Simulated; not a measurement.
# RbW, PBE: a self-consistent calculation at fixed positions

Program: an electronic-structure code (development build), plane waves with its own PAW datasets. The cell is a crystal's, with a point defect. It was generated, and needn't be a real material.

## Input

Lengths are in Å, energies in eV and positions fractional. Keys for the starting density, mixing and convergence are left out.

```yaml
crystal:
  lattice:
    - [0.001525, 3.206387, 3.210447]
    - [3.196653, 0.007186, 3.204785]
    - [3.212207, 3.21628, -0.008368]
  atoms:
    - { symbol: Rb, position: [0.980087, 0.039895, 0.0105] }
    - { symbol: W, position: [0.470737, 0.531175, 0.483249] }
kpoints:
  mp_grid: { grid: [5, 5, 5], shift: [0.5, 0.5, 0.0] }
magnetization:
  spin_polarized: false
scf:
  occupations: { method: gaussian, width: 0.043 }
  lower_state_search: "off"
hamiltonian:
  pseudopotentials: { kind: paw }
  xc: pbe
basis:
  ecutwfc: 420
```

## Result

- Free energy: -13643.5894 eV per cell, -6821.7947 eV per atom (its zero depends on the PAW datasets)
- Energy extrapolated to zero smearing: -13643.5851 eV per cell
- Valence electrons: 23
- k-points at the start of the run: 63
- Spin: not polarised

Electrons near each atom are the smooth valence density's integral over a sphere (radii in Å: Rb 1.40, W 1.40). The spheres may overlap, only waves up to 11 Å⁻¹ are summed, and the values aren't ionic charges.

| Atom | Electrons |
|---|---|
| Rb 1 | 7.59 |
| W 2 | 11.96 |

Long-wave Fourier components of the smooth valence density, as its integral over the cell times exp(-iG·r), in electrons:

| h k l | d, Å | Re | Im |
|---|---|---|---|
| 0 0 1 | 3.717 | -3.64 | -1.27 |
| 1 1 1 | 3.704 | -3.73 | -1.80 |
| 1 0 0 | 3.702 | -3.57 | -0.97 |
| 0 1 0 | 3.693 | -3.66 | 0.44 |
| 1 1 0 | 3.212 | 12.2 | -0.65 |
| 1 0 1 | 3.208 | 11.9 | 2.49 |
| 0 1 1 | 3.204 | 12.0 | -2.08 |
| 1 0 -1 | 2.273 | 7.52 | 0.88 |
| 1 1 2 | 2.273 | 7.39 | 0.33 |
| 0 1 -1 | 2.271 | 7.30 | -1.95 |
| 2 1 1 | 2.269 | 7.37 | 1.20 |
| 1 2 1 | 2.263 | 7.26 | -1.60 |
| 1 -1 0 | 2.261 | 6.98 | 2.77 |
| 1 1 -1 | 1.940 | -2.04 | 0.34 |

This state isn't known to be the ground state.
